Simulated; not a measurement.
# F12Sb2Ba, r2SCAN: a self-consistent calculation at fixed positions

Program: an electronic-structure code (development build), plane waves with its own PAW datasets. The cell is strained, with displaced atoms. It was generated, and needn't be a real material.

## Input

Lengths are in Å, energies in eV and positions fractional. Keys for the starting density, mixing and convergence are left out.

```yaml
crystal:
  lattice:
    - [4.890432, 0.000911, -0.00361]
    - [-2.265681, 4.545573, 0.005042]
    - [-1.543234, -3.209619, 7.86603]
  atoms:
    - { symbol: F, position: [0.301272, 0.892814, 0.522876] }
    - { symbol: Sb, position: [0.887597, 0.613283, 0.405651] }
    - { symbol: Sb, position: [0.586473, 0.263408, 0.891066] }
    - { symbol: F, position: [0.167585, 0.99593, 0.764549] }
    - { symbol: F, position: [0.794334, 0.896561, 0.49864] }
    - { symbol: F, position: [0.466519, 0.500814, 0.024893] }
    - { symbol: F, position: [0.622147, 0.468443, 0.755259] }
    - { symbol: F, position: [0.675455, 0.015581, 0.754011] }
    - { symbol: F, position: [0.021514, 0.394492, 0.274748] }
    - { symbol: F, position: [0.509831, 0.374006, 0.277726] }
    - { symbol: F, position: [0.504624, 0.032543, 0.019169] }
    - { symbol: F, position: [0.944594, 0.818934, 0.25926] }
    - { symbol: F, position: [0.984034, 0.531284, 0.020222] }
    - { symbol: Ba, position: [0.023942, 0.015728, 0.002397] }
    - { symbol: F, position: [0.853334, 0.401524, 0.516606] }
kpoints:
  mp_grid: { grid: [5, 4, 3], shift: [0.0, 0.5, 0.0] }
magnetization:
  spin_polarized: false
scf:
  occupations: { method: fermi_dirac }
  lower_state_search: "off"
hamiltonian:
  pseudopotentials: { kind: paw }
  xc: r2scan
basis:
  ecutwfc: 500
```

## Result

- Free energy: -28675.2068 eV per cell, -1911.6805 eV per atom (its zero depends on the PAW datasets)
- Energy extrapolated to zero smearing: -28675.2068 eV per cell
- Valence electrons: 124
- k-points at the start of the run: 30
- Spin: not polarised

Electrons near each atom are the smooth valence density's integral over a sphere (radii in Å: F 0.96, Sb 1.40, Ba 1.40). The spheres may overlap, only waves up to 11 Å⁻¹ are summed, and the values aren't ionic charges.

| Atom | Electrons |
|---|---|
| F 1 | 6.91 |
| Sb 2 | 17.44 |
| Sb 3 | 16.39 |
| F 4 | 6.92 |
| F 5 | 6.91 |
| F 6 | 6.89 |
| F 7 | 6.90 |
| F 8 | 6.90 |
| F 9 | 6.90 |
| F 10 | 7.04 |
| F 11 | 6.94 |
| F 12 | 6.90 |
| F 13 | 6.95 |
| Ba 14 | 7.68 |
| F 15 | 7.06 |

Long-wave Fourier components of the smooth valence density, as the integral over the cell of the density times exp(-iG·r), in electrons:

| h k l | d, Å | Re | Im |
|---|---|---|---|
| 0 0 1 | 7.867 | 5.44 | -0.27 |
| 0 1 -1 | 4.481 | -7.15 | -36.4 |
| 1 0 -1 | 4.293 | -16.0 | 11.5 |
| 1 -1 0 | 4.232 | -5.65 | -33.6 |
| 0 1 0 | 4.210 | -5.20 | -4.45 |
| 1 0 0 | 4.121 | 3.50 | 22.2 |
| 0 0 2 | 3.934 | 10.9 | 18.4 |
| 1 -1 1 | 3.780 | 4.30 | -3.14 |
| 1 -1 -1 | 3.677 | 1.50 | 4.55 |
| 0 1 -2 | 3.639 | -5.35 | 15.2 |
| 1 0 -2 | 3.494 | 13.1 | 0.64 |
| 0 1 1 | 3.239 | 9.16 | 0.82 |
| 1 0 1 | 3.231 | -18.8 | -24.3 |
| 1 -1 2 | 2.930 | 1.08 | 0.56 |

This state isn't known to be the ground state.
